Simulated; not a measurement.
# FeSc, r2SCAN +U: a self-consistent calculation at fixed positions

Program: an electronic-structure code (development build), plane waves with its own PAW datasets. The cell is a known structure type with other elements put in, then strained and with its atoms displaced. It was generated, and needn't be a real material.

## Input

Lengths are in Å, energies in eV and positions fractional. Keys for the starting density, mixing and convergence are left out.

```yaml
crystal:
  lattice:
    - [3.269492, -0.011699, -0.041958]
    - [-0.011699, 3.337068, 0.05269]
    - [-0.041958, 0.05269, 3.335384]
  atoms:
    - { symbol: Fe, position: [0.476564, 0.602549, 0.463289] }
    - { symbol: Sc, position: [0.046452, 0.014527, 0.951467] }
kpoints:
  mp_grid: { grid: [6, 5, 5], shift: [0.5, 0.0, 0.0] }
magnetization:
  spin_polarized: true
  magnetic_field: -133.51
scf:
  occupations: { method: fermi_dirac, width: 0.0488 }
hamiltonian:
  pseudopotentials: { kind: paw }
  xc: r2scan
  hubbard:
    projectors: all-electron-ortho-atomic
    sites: [{ species: Fe, l: d, u_eff: 2.05 }]
basis:
  ecutwfc: 500
```

## Result

- Free energy: -6625.0249 eV per cell, -3312.5124 eV per atom (its zero depends on the PAW datasets)
- Energy extrapolated to zero smearing: -6625.0180 eV per cell
- Valence electrons: 27
- k-points at the start of the run: 75
- Spin: collinear
- Total spin moment of the cell: about -2.5 μB

Electrons near each atom are the smooth valence density's integral over a sphere (radii in Å: Fe 1.40, Sc 1.40). The spheres may overlap, only waves up to 11 Å⁻¹ are summed, and the values aren't ionic charges. The spin moments are the program's own, from other spheres that don't overlap.

| Atom | Electrons | Spin moment, μB |
|---|---|---|
| Fe 1 | 15.39 | -2.96 |
| Sc 2 | 9.61 | 0.25 |

Eigenvalues of the Hubbard occupation matrices (spin up; spin down):

- Fe 1 3d: 0.02 0.07 0.19 0.65 0.85; 0.95 0.96 0.97 0.97 0.97

Long-wave Fourier components of the smooth valence density, as its integral over the cell times exp(-iG·r), in electrons:

| h k l | d, Å | Re | Im |
|---|---|---|---|
| 0 1 0 | 3.336 | -2.80 | 6.65 |
| 0 0 1 | 3.333 | -5.23 | -0.70 |
| 1 0 0 | 3.269 | -5.37 | -3.73 |
| 0 1 1 | 2.396 | 13.9 | -2.87 |
| 1 0 -1 | 2.364 | 13.8 | -3.58 |
| 1 -1 0 | 2.342 | 11.6 | 5.90 |
| 1 1 0 | 2.327 | 12.9 | -6.39 |
| 0 1 -1 | 2.322 | 10.6 | -9.21 |
| 1 0 1 | 2.305 | 13.7 | 3.58 |
| 1 -1 -1 | 1.954 | -3.39 | -6.25 |
| 1 1 1 | 1.912 | -3.91 | 1.80 |
| 1 1 -1 | 1.905 | -3.01 | 2.89 |
| 1 -1 1 | 1.881 | -0.34 | -6.27 |
| 0 2 0 | 1.668 | 4.90 | -7.16 |

This state isn't known to be the ground state.
